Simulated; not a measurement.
# YbIn3, a composed functional: a self-consistent calculation at fixed positions

Program: an electronic-structure code (development build), plane waves with its own PAW datasets. The cell is a known structure type with other elements put in, then strained and with its atoms displaced. It was generated, and needn't be a real material.

## Input

Lengths are in Å, energies in eV and positions fractional. Keys for the starting density, mixing and convergence are left out.

```yaml
crystal:
  lattice:
    - [4.67506, 0.000206, 0.00758]
    - [0.000206, 4.654903, -0.015043]
    - [0.00758, -0.015043, 4.675559]
  atoms:
    - { symbol: Yb, position: [0.977391, 0.018368, 0.010577] }
    - { symbol: In, position: [0.0284, 0.502389, 0.494928] }
    - { symbol: In, position: [0.495649, 0.004319, 0.523188] }
    - { symbol: In, position: [0.494221, 0.495944, 0.974566] }
kpoints:
  mp_grid: { grid: [4, 4, 4], shift: [0.0, 0.5, 0.5] }
magnetization:
  spin_polarized: false
scf:
  occupations: { method: fermi_dirac }
  lower_state_search: "off"
hamiltonian:
  pseudopotentials: { kind: paw }
  xc: { exchange: { rpw86: 0.36, pbe: 0.64 }, correlation: lyp }
basis:
  ecutwfc: 420
```

## Result

- Free energy: -30645.3727 eV per cell, -7661.3432 eV per atom (its zero depends on the PAW datasets)
- Energy extrapolated to zero smearing: -30645.3024 eV per cell
- Valence electrons: 63
- k-points at the start of the run: 32
- Spin: not polarised

Electrons near each atom are the smooth valence density's integral over a sphere (radii in Å: Yb 1.40, In 1.40). The spheres may overlap, only waves up to 11 Å⁻¹ are summed, and the values aren't ionic charges.

| Atom | Electrons |
|---|---|
| Yb 1 | 22.07 |
| In 2 | 11.51 |
| In 3 | 11.50 |
| In 4 | 11.51 |

Long-wave Fourier components of the smooth valence density, as the integral over the cell of the density times exp(-iG·r), in electrons:

| h k l | d, Å | Re | Im |
|---|---|---|---|
| 0 0 1 | 4.676 | 9.83 | 1.42 |
| 1 0 0 | 4.675 | 9.57 | 0.42 |
| 0 1 0 | 4.655 | 9.75 | -2.69 |
| 1 0 1 | 3.311 | 9.22 | -0.06 |
| 0 1 -1 | 3.309 | 9.18 | -1.12 |
| 1 0 -1 | 3.301 | 8.82 | 7.72 |
| 1 1 0 | 3.299 | 9.21 | 2.54 |
| 1 -1 0 | 3.298 | 8.62 | 5.39 |
| 0 1 1 | 3.288 | 9.03 | -3.08 |
| 1 -1 1 | 2.704 | 35.4 | 2.55 |
| 1 1 -1 | 2.698 | 35.5 | 0.22 |
| 1 1 1 | 2.692 | 35.4 | -1.20 |
| 1 -1 -1 | 2.687 | 34.5 | 3.88 |
| 0 0 2 | 2.338 | 30.5 | -1.28 |

This state isn't known to be the ground state.
